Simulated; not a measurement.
# K4Ag2As2, PBE: a self-consistent calculation at fixed positions

Program: an electronic-structure code (development build), plane waves with its own PAW datasets. The cell is disordered. It was generated, and needn't be a real material.

## Input

Lengths are in Å, energies in eV and positions fractional. Keys for the starting density, mixing and convergence are left out.

```yaml
crystal:
  lattice:
    - [5.961333, -0.497504, -1.14462]
    - [0.244527, 5.374079, -1.047072]
    - [-0.256362, 0.552402, 8.378522]
  atoms:
    - { symbol: K, position: [0.470586, 0.530873, 0.232946] }
    - { symbol: K, position: [0.97213, 0.887971, 0.22977] }
    - { symbol: K, position: [0.478417, 0.33012, 0.62726] }
    - { symbol: K, position: [0.367202, 0.974542, 0.938037] }
    - { symbol: Ag, position: [0.820703, 0.332343, 0.00606] }
    - { symbol: Ag, position: [0.933104, 0.382775, 0.486679] }
    - { symbol: As, position: [0.12863, 0.459773, 0.839331] }
    - { symbol: As, position: [0.995522, 0.912784, 0.608739] }
kpoints:
  mp_grid: { grid: [3, 4, 3], shift: [0.5, 0.0, 0.5] }
magnetization:
  spin_polarized: false
scf:
  occupations: { method: fermi_dirac }
  lower_state_search: "off"
hamiltonian:
  pseudopotentials: { kind: paw }
  xc: pbe
basis:
  ecutwfc: 420
```

## Result

- Free energy: -31043.6392 eV per cell, -3880.4549 eV per atom (its zero depends on the PAW datasets)
- Energy extrapolated to zero smearing: -31043.5722 eV per cell
- Valence electrons: 104
- k-points at the start of the run: 19
- Spin: not polarised

Electrons near each atom are the smooth valence density's integral over a sphere (radii in Å: K 1.40, Ag 1.40, As 1.40). The spheres may overlap, only waves up to 11 Å⁻¹ are summed, and the values aren't ionic charges.

| Atom | Electrons |
|---|---|
| K 1 | 7.85 |
| K 2 | 7.87 |
| K 3 | 7.85 |
| K 4 | 7.90 |
| Ag 5 | 17.97 |
| Ag 6 | 17.95 |
| As 7 | 13.83 |
| As 8 | 13.73 |

Long-wave Fourier components of the smooth valence density, as the integral over the cell of the density times exp(-iG·r), in electrons:

| h k l | d, Å | Re | Im |
|---|---|---|---|
| 0 0 1 | 8.119 | 0.31 | 11.7 |
| 1 0 0 | 5.935 | 33.4 | 6.48 |
| 0 1 0 | 5.434 | -20.0 | -21.2 |
| 1 0 -1 | 5.404 | -24.5 | -8.76 |
| 0 1 -1 | 4.816 | -9.25 | -3.77 |
| 1 0 1 | 4.349 | -0.96 | 5.82 |
| 0 1 1 | 4.265 | 3.36 | -4.61 |
| 1 -1 0 | 4.069 | -14.8 | -1.78 |
| 0 0 2 | 4.060 | 19.4 | -4.23 |
| 1 1 -1 | 3.952 | 6.50 | 3.43 |
| 1 1 0 | 3.949 | 11.5 | -7.81 |
| 1 0 -2 | 3.768 | 5.26 | 18.8 |
| 1 -1 -1 | 3.722 | -16.4 | 10.3 |
| 1 -1 1 | 3.559 | -16.9 | -2.38 |

This state isn't known to be the ground state.
